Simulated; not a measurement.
# KTe2LaInNaS2, a composed functional: a self-consistent calculation at fixed positions

Program: an electronic-structure code (development build), plane waves with its own PAW datasets. The cell is a stack of two films. It was generated, and needn't be a real material.

## Input

Lengths are in Å, energies in eV and positions fractional. Keys for the starting density, mixing and convergence are left out.

```yaml
crystal:
  lattice:
    - [4.280243, -0.00064, -0.109375]
    - [-2.138989, -7.510346, 0.035433]
    - [-0.214925, 0.021408, 8.480525]
  atoms:
    - { symbol: K, position: [0.45584, 0.480785, 0.381047] }
    - { symbol: Te, position: [0.870861, 0.164335, 0.253279] }
    - { symbol: Te, position: [0.124902, 0.761598, 0.48384] }
    - { symbol: La, position: [0.232146, 0.941327, 0.108514] }
    - { symbol: In, position: [0.852459, 0.963369, 0.829927] }
    - { symbol: Na, position: [0.043214, 0.449574, 0.662852] }
    - { symbol: S, position: [0.170388, 0.704287, 0.901147] }
    - { symbol: S, position: [0.421993, 0.150136, 0.717119] }
kpoints:
  mp_grid: { grid: [5, 3, 2], shift: [0.5, 0.5, 0.0] }
magnetization:
  spin_polarized: false
scf:
  occupations: { method: fermi_dirac, width: 0.1071 }
  lower_state_search: "off"
hamiltonian:
  pseudopotentials: { kind: paw }
  xc: { exchange: r2scan, correlation: pbe }
basis:
  ecutwfc: 500
```

## Result

- Free energy: -30712.2742 eV per cell, -3839.0343 eV per atom (its zero depends on the PAW datasets)
- Energy extrapolated to zero smearing: -30712.1608 eV per cell
- Valence electrons: 86
- k-points at the start of the run: 16
- Spin: not polarised

Electrons near each atom are the smooth valence density's integral over a sphere (radii in Å: K 1.40, Te 1.40, La 1.40, In 1.40, Na 1.40, S 1.32). The spheres may overlap, only waves up to 11 Å⁻¹ are summed, and the values aren't ionic charges.

| Atom | Electrons |
|---|---|
| K 1 | 7.91 |
| Te 2 | 14.23 |
| Te 3 | 14.11 |
| La 4 | 8.36 |
| In 5 | 11.27 |
| Na 6 | 8.26 |
| S 7 | 5.36 |
| S 8 | 5.18 |

Long-wave Fourier components of the smooth valence density, as its integral over the cell times exp(-iG·r), in electrons:

| h k l | d, Å | Re | Im |
|---|---|---|---|
| 0 0 1 | 8.472 | -9.13 | -1.63 |
| 0 1 0 | 7.511 | 14.1 | 5.15 |
| 0 1 -1 | 5.634 | 25.1 | -1.33 |
| 0 1 1 | 5.606 | 8.96 | -5.53 |
| 0 0 2 | 4.236 | -9.17 | 7.04 |
| 1 0 0 | 4.113 | 22.3 | -7.51 |
| 1 -1 0 | 4.113 | -9.83 | 2.67 |
| 1 0 -1 | 3.775 | -4.03 | 3.49 |
| 1 -1 -1 | 3.771 | 2.61 | 5.29 |
| 0 2 0 | 3.755 | 3.08 | -0.47 |
| 0 1 -2 | 3.698 | -0.62 | 23.5 |
| 0 1 2 | 3.682 | -15.3 | 25.5 |
| 1 -1 1 | 3.632 | 8.25 | 3.02 |
| 1 0 1 | 3.629 | -0.51 | 10.2 |

This state isn't known to be the ground state.
